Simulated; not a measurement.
# CrRb2F6Ta, r2SCAN: a self-consistent calculation at fixed positions

Program: an electronic-structure code (development build), plane waves with its own PAW datasets. The cell is a crystal's, with a point defect. It was generated, and needn't be a real material.

## Input

Lengths are in Å, energies in eV and positions fractional. Keys for the starting density, mixing and convergence are left out.

```yaml
crystal:
  lattice:
    - [-0.110324, 4.706045, 4.575912]
    - [4.373585, 0.115826, 4.349761]
    - [4.452905, 4.559214, 0.036507]
  atoms:
    - { symbol: Cr, position: [0.010887, 0.97849, 0.004046] }
    - { symbol: Rb, position: [0.259842, 0.267291, 0.217694] }
    - { symbol: Rb, position: [0.738906, 0.756199, 0.764783] }
    - { symbol: F, position: [0.803052, 0.199962, 0.187111] }
    - { symbol: F, position: [0.241281, 0.781747, 0.19196] }
    - { symbol: F, position: [0.211691, 0.811554, 0.788563] }
    - { symbol: F, position: [0.789218, 0.199097, 0.820644] }
    - { symbol: F, position: [0.219795, 0.195046, 0.807925] }
    - { symbol: F, position: [0.812452, 0.76907, 0.201971] }
    - { symbol: Ta, position: [0.615528, 0.583231, 0.424926] }
kpoints:
  mp_grid: { grid: [4, 4, 4], shift: [0.5, 0.5, 0.5] }
magnetization:
  spin_polarized: false
scf:
  occupations: { method: fermi_dirac, width: 0.055 }
  lower_state_search: "off"
hamiltonian:
  pseudopotentials: { kind: paw }
  xc: r2scan
basis:
  ecutwfc: 500
```

## Result

- Free energy: -24740.9622 eV per cell, -2474.0962 eV per atom (its zero depends on the PAW datasets)
- Energy extrapolated to zero smearing: -24740.9028 eV per cell
- Valence electrons: 87
- k-points at the start of the run: 32
- Spin: not polarised

Electrons near each atom are the smooth valence density's integral over a sphere (radii in Å: Cr 1.40, Rb 1.40, F 0.96, Ta 1.40). The spheres may overlap, only waves up to 11 Å⁻¹ are summed, and the values aren't ionic charges.

| Atom | Electrons |
|---|---|
| Cr 1 | 15.40 |
| Rb 2 | 7.47 |
| Rb 3 | 7.47 |
| F 4 | 6.76 |
| F 5 | 6.72 |
| F 6 | 6.79 |
| F 7 | 6.75 |
| F 8 | 6.74 |
| F 9 | 6.97 |
| Ta 10 | 11.57 |

Long-wave Fourier components of the smooth valence density, as its integral over the cell times exp(-iG·r), in electrons:

| h k l | d, Å | Re | Im |
|---|---|---|---|
| 1 0 0 | 5.376 | 12.9 | 5.04 |
| 1 1 1 | 5.200 | 15.3 | 6.88 |
| 0 0 1 | 5.150 | 18.3 | -4.68 |
| 0 1 0 | 5.026 | 13.5 | 6.72 |
| 1 0 1 | 4.569 | 22.4 | -3.90 |
| 0 1 1 | 4.465 | 23.3 | 1.85 |
| 1 1 0 | 4.436 | 16.3 | -9.13 |
| 2 1 1 | 3.279 | 10.4 | -5.31 |
| 1 0 -1 | 3.216 | 13.6 | -6.56 |
| 1 -1 0 | 3.201 | 16.6 | -3.25 |
| 1 1 2 | 3.186 | 18.7 | -1.74 |
| 0 1 -1 | 3.094 | 14.4 | -9.02 |
| 1 2 1 | 3.083 | 12.3 | -6.41 |
| 2 0 1 | 2.803 | 3.91 | 4.30 |

This state isn't known to be the ground state.
